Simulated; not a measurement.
# TbO2, r2SCAN +U: a self-consistent calculation at fixed positions

Program: an electronic-structure code (development build), plane waves with its own PAW datasets. The cell is a known structure type with other elements put in, at an estimated volume. It was generated, and needn't be a real material.

## Input

Lengths are in Å, energies in eV and positions fractional. Keys for the starting density, mixing and convergence are left out.

```yaml
crystal:
  lattice:
    - [0.0, 2.58318459, 2.58318459]
    - [2.58318459, 0.0, 2.58318459]
    - [2.58318459, 2.58318459, 0.0]
  atoms:
    - { symbol: Tb, position: [0.0, 0.0, 0.0], spin: 7.0 }
    - { symbol: O, position: [0.25, 0.25, 0.25] }
    - { symbol: O, position: [0.75, 0.75, 0.75] }
kpoints:
  mp_grid: { grid: [6, 6, 6], shift: [0.0, 0.0, 0.0] }
magnetization:
  spin_polarized: true
scf:
  occupations: { method: fermi_dirac }
hamiltonian:
  pseudopotentials: { kind: paw }
  xc: r2scan
  hubbard:
    projectors: all-electron-ortho-atomic
    sites: [{ species: Tb, l: f, u_eff: 2.28 }]
basis:
  ecutwfc: 500
```

## Result

- Free energy: -11098.3094 eV per cell, -3699.4365 eV per atom (its zero depends on the PAW datasets)
- Energy extrapolated to zero smearing: -11098.3086 eV per cell
- Valence electrons: 31
- k-points at the start of the run: 16
- Spin: collinear
- Total spin moment of the cell: about 7.0 μB

Electrons near each atom are the smooth valence density's integral over a sphere (radii in Å: Tb 1.40, O 0.95). The spheres may overlap, only waves up to 11 Å⁻¹ are summed, and the values aren't ionic charges. The spin moments are the program's own, from other spheres that don't overlap.

| Atom | Electrons | Spin moment, μB |
|---|---|---|
| Tb 1 | 16.91 | 6.51 |
| O 2 | 5.81 | 0.21 |
| O 3 | 5.81 | 0.21 |

Eigenvalues of the Hubbard occupation matrices (spin up; spin down):

- Tb 1 4f: 0.99 0.99 0.99 0.99 0.99 0.99 0.99; 0.03 0.03 0.03 0.08 0.08 0.08 0.22

Long-wave Fourier components of the smooth valence density, as its integral over the cell times exp(-iG·r), in electrons:

| h k l | d, Å | Re | Im |
|---|---|---|---|
| 0 0 1 | 2.983 | 11.3 | 0.00 |
| 0 1 0 | 2.983 | 11.3 | 0.00 |
| 1 0 0 | 2.983 | 11.3 | 0.00 |
| 1 1 1 | 2.983 | 11.3 | 0.00 |
| 0 1 1 | 2.583 | 1.75 | 0.00 |
| 1 0 1 | 2.583 | 1.75 | 0.00 |
| 1 1 0 | 2.583 | 1.75 | 0.00 |
| 1 2 1 | 1.827 | 11.8 | 0.00 |
| 2 1 1 | 1.827 | 11.8 | 0.00 |
| 0 1 -1 | 1.827 | 11.8 | 0.00 |
| 1 0 -1 | 1.827 | 11.8 | 0.00 |
| 1 1 2 | 1.827 | 11.8 | 0.00 |
| 1 -1 0 | 1.827 | 11.8 | 0.00 |
| 0 1 2 | 1.558 | 4.82 | 0.00 |

This state isn't known to be the ground state. An open f shell has many self-consistent states, and a run often ends in a higher one.
